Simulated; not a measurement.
# Ca3, PBEsol: a self-consistent calculation at fixed positions

Program: an electronic-structure code (development build), plane waves with its own PAW datasets. The system is an isolated atom, molecule or cluster in a periodic box.

## Input

Lengths are in Å, energies in eV and positions fractional. Keys for the starting density, mixing and convergence are left out.

```yaml
crystal:
  lattice:
    - [8.237726, 0.0, 0.0]
    - [0.0, 11.025967, 0.0]
    - [0.0, 0.0, 12.074904]
  atoms:
    - { symbol: Ca, position: [0.504306702, 0.502264084, 0.500032168] }
    - { symbol: Ca, position: [0.425115985, 0.317612864, 0.709977913] }
    - { symbol: Ca, position: [0.574884015, 0.682387136, 0.290022087] }
kpoints:
  mp_grid: { grid: [1, 1, 1], shift: [0.0, 0.0, 0.0] }
magnetization:
  spin_polarized: false
scf:
  occupations: { method: fermi_dirac }
  lower_state_search: "off"
hamiltonian:
  pseudopotentials: { kind: paw }
  xc: pbesol
basis:
  ecutwfc: 420
```

## Result

- Free energy: -5375.2761 eV per cell, -1791.7587 eV per atom (its zero depends on the PAW datasets)
- Energy extrapolated to zero smearing: -5375.0957 eV per cell
- Valence electrons: 30
- k-points at the start of the run: 1
- Spin: not polarised

Electrons near each atom are the smooth valence density's integral over a sphere (radii in Å: Ca 1.40). The spheres may overlap, only waves up to 11 Å⁻¹ are summed, and the values aren't ionic charges.

| Atom | Electrons |
|---|---|
| Ca 1 | 8.37 |
| Ca 2 | 8.29 |
| Ca 3 | 8.30 |

Long-wave Fourier components of the smooth valence density, as its integral over the cell times exp(-iG·r), in electrons:

| h k l | d, Å | Re | Im |
|---|---|---|---|
| 0 0 1 | 12.075 | -14.1 | 0.00 |
| 0 1 0 | 11.026 | -17.0 | 0.13 |
| 1 0 0 | 8.238 | -24.7 | 0.24 |
| 0 1 1 | 8.142 | 26.3 | -0.13 |
| 0 1 -1 | 8.142 | -4.96 | -0.14 |
| 1 0 1 | 6.805 | 19.7 | -0.23 |
| 1 0 -1 | 6.805 | 4.93 | -0.23 |
| 1 1 0 | 6.599 | 7.77 | -0.35 |
| 1 -1 0 | 6.599 | 21.5 | -0.10 |
| 0 0 2 | 6.037 | -6.01 | 0.00 |
| 1 1 1 | 5.791 | -23.5 | 0.34 |
| 1 1 -1 | 5.791 | 7.63 | 0.33 |
| 1 -1 1 | 5.791 | -1.62 | 0.10 |
| 1 -1 -1 | 5.791 | -21.0 | 0.10 |

This state isn't known to be the ground state.
